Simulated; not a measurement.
# F6AuO2, a composed functional: a self-consistent calculation at fixed positions

Program: an electronic-structure code (development build), plane waves with its own PAW datasets. The cell is strained, with displaced atoms. It was generated, and needn't be a real material.

## Input

Lengths are in Å, energies in eV and positions fractional. Keys for the starting density, mixing and convergence are left out.

```yaml
crystal:
  lattice:
    - [4.93455, 0.055604, -0.085814]
    - [-0.987507, 4.790079, 0.016287]
    - [-0.152051, -1.006656, 4.927615]
  atoms:
    - { symbol: F, position: [0.289811, 0.951886, 0.193483] }
    - { symbol: F, position: [0.683661, 0.043456, 0.798579] }
    - { symbol: Au, position: [0.010787, 0.00579, 0.006441] }
    - { symbol: F, position: [0.228946, 0.322802, 0.908248] }
    - { symbol: F, position: [0.771799, 0.681385, 0.087867] }
    - { symbol: O, position: [0.4433, 0.559387, 0.444128] }
    - { symbol: O, position: [0.548091, 0.443372, 0.546102] }
    - { symbol: F, position: [0.083759, 0.77016, 0.676593] }
    - { symbol: F, position: [0.916032, 0.234621, 0.30599] }
kpoints:
  mp_grid: { grid: [4, 4, 4], shift: [0.0, 0.0, 0.5] }
magnetization:
  spin_polarized: false
scf:
  occupations: { method: fermi_dirac }
  lower_state_search: "off"
hamiltonian:
  pseudopotentials: { kind: paw }
  xc: { exchange: r2scan, correlation: pbesol }
basis:
  ecutwfc: 500
```

## Result

- Free energy: -19166.6852 eV per cell, -2129.6317 eV per atom (its zero depends on the PAW datasets)
- Energy extrapolated to zero smearing: -19166.5824 eV per cell
- Valence electrons: 73
- k-points at the start of the run: 32
- Spin: not polarised

Electrons near each atom are the smooth valence density's integral over a sphere (radii in Å: F 0.96, Au 1.40, O 0.95). The spheres may overlap, only waves up to 11 Å⁻¹ are summed, and the values aren't ionic charges.

| Atom | Electrons |
|---|---|
| F 1 | 6.89 |
| F 2 | 6.72 |
| Au 3 | 19.27 |
| F 4 | 6.73 |
| F 5 | 6.71 |
| O 6 | 6.47 |
| O 7 | 6.47 |
| F 8 | 6.70 |
| F 9 | 6.75 |

Long-wave Fourier components of the smooth valence density, as its integral over the cell times exp(-iG·r), in electrons:

| h k l | d, Å | Re | Im |
|---|---|---|---|
| 0 0 1 | 4.924 | 15.5 | -0.87 |
| 1 0 0 | 4.826 | 14.1 | -1.55 |
| 0 1 0 | 4.704 | 13.8 | -0.22 |
| 0 1 -1 | 3.802 | 21.1 | -0.75 |
| 1 -1 0 | 3.775 | 18.4 | -0.58 |
| 1 0 -1 | 3.610 | 16.8 | 0.77 |
| 1 0 1 | 3.304 | 16.1 | -2.00 |
| 1 -1 1 | 3.138 | 12.4 | -1.26 |
| 0 1 1 | 3.105 | 17.0 | -0.86 |
| 1 1 0 | 3.070 | 15.2 | -0.99 |
| 1 -1 -1 | 2.872 | 13.0 | 0.62 |
| 1 1 -1 | 2.855 | 11.7 | -0.06 |
| 0 0 2 | 2.462 | 4.88 | -1.43 |
| 2 0 0 | 2.413 | 2.68 | -2.14 |

This state isn't known to be the ground state.
